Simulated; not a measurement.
# Pr4Pb2Pd4, PBE +U: a self-consistent calculation at fixed positions

Program: an electronic-structure code (development build), plane waves with its own PAW datasets. The cell is a known structure type with other elements put in, at an estimated volume. It was generated, and needn't be a real material.

## Input

Lengths are in Å, energies in eV and positions fractional. Keys for the starting density, mixing and convergence are left out.

```yaml
crystal:
  lattice:
    - [8.101413, 0.0, 0.0]
    - [0.0, 8.101413, 0.0]
    - [0.0, 0.0, 3.776123]
  atoms:
    - { symbol: Pr, position: [0.1716, 0.6716, 0.5] }
    - { symbol: Pr, position: [0.3284, 0.1716, 0.5] }
    - { symbol: Pr, position: [0.8284, 0.3284, 0.5] }
    - { symbol: Pr, position: [0.6716, 0.8284, 0.5] }
    - { symbol: Pb, position: [0.0, 0.0, 0.0] }
    - { symbol: Pb, position: [0.5, 0.5, 0.0] }
    - { symbol: Pd, position: [0.3706, 0.8706, 0.0] }
    - { symbol: Pd, position: [0.1294, 0.3706, 0.0] }
    - { symbol: Pd, position: [0.6294, 0.1294, 0.0] }
    - { symbol: Pd, position: [0.8706, 0.6294, 0.0] }
kpoints:
  mp_grid: { grid: [3, 3, 5], shift: [0.5, 0.5, 0.5] }
magnetization:
  spin_polarized: false
scf:
  occupations: { method: fermi_dirac, width: 0.1379 }
hamiltonian:
  pseudopotentials: { kind: paw }
  xc: pbe
  hubbard:
    projectors: all-electron-ortho-atomic
    sites: [{ species: Pr, l: f, u_eff: 3.53 }]
basis:
  ecutwfc: 420
```

## Result

- Free energy: -79441.9545 eV per cell, -7944.1954 eV per atom (its zero depends on the PAW datasets)
- Energy extrapolated to zero smearing: -79441.7770 eV per cell
- Valence electrons: 152
- k-points at the start of the run: 23 (the crystal's symmetry wasn't imposed)
- Spin: not polarised

Electrons near each atom are the smooth valence density's integral over a sphere (radii in Å: Pr 1.40, Pb 1.40, Pd 1.40). The spheres may overlap, only waves up to 11 Å⁻¹ are summed, and the values aren't ionic charges.

| Atom | Electrons |
|---|---|
| Pr 1 | 10.39 |
| Pr 2 | 10.39 |
| Pr 3 | 10.39 |
| Pr 4 | 10.39 |
| Pb 5 | 12.06 |
| Pb 6 | 12.06 |
| Pd 7 | 17.31 |
| Pd 8 | 17.31 |
| Pd 9 | 17.31 |
| Pd 10 | 17.31 |

Eigenvalues of the Hubbard occupation matrices (for one spin):

- Pr 1 4f: 0.01 0.01 0.01 0.02 0.02 0.03 0.99
- Pr 2 4f: 0.01 0.01 0.01 0.02 0.02 0.03 0.99
- Pr 3 4f: 0.01 0.01 0.01 0.02 0.02 0.03 0.99
- Pr 4 4f: 0.01 0.01 0.01 0.02 0.02 0.03 0.99

Long-wave Fourier components of the smooth valence density, as its integral over the cell times exp(-iG·r), in electrons:

| h k l | d, Å | Re | Im |
|---|---|---|---|
| 1 1 0 | 5.729 | -15.9 | 0.00 |
| 1 -1 0 | 5.729 | -15.9 | 0.00 |
| 0 2 0 | 4.051 | -1.04 | 0.00 |
| 2 0 0 | 4.051 | -1.04 | 0.00 |
| 0 0 1 | 3.776 | 43.6 | 0.00 |
| 1 2 0 | 3.623 | 17.9 | 0.00 |
| 1 -2 0 | 3.623 | -17.9 | 0.00 |
| 2 1 0 | 3.623 | -17.9 | 0.00 |
| 2 -1 0 | 3.623 | 17.9 | 0.00 |
| 1 1 1 | 3.153 | -1.82 | 0.02 |
| 1 1 -1 | 3.153 | -1.82 | -0.02 |
| 1 -1 1 | 3.153 | -1.82 | -0.02 |
| 1 -1 -1 | 3.153 | -1.82 | 0.02 |
| 2 2 0 | 2.864 | 20.8 | 0.00 |

This state isn't known to be the ground state.
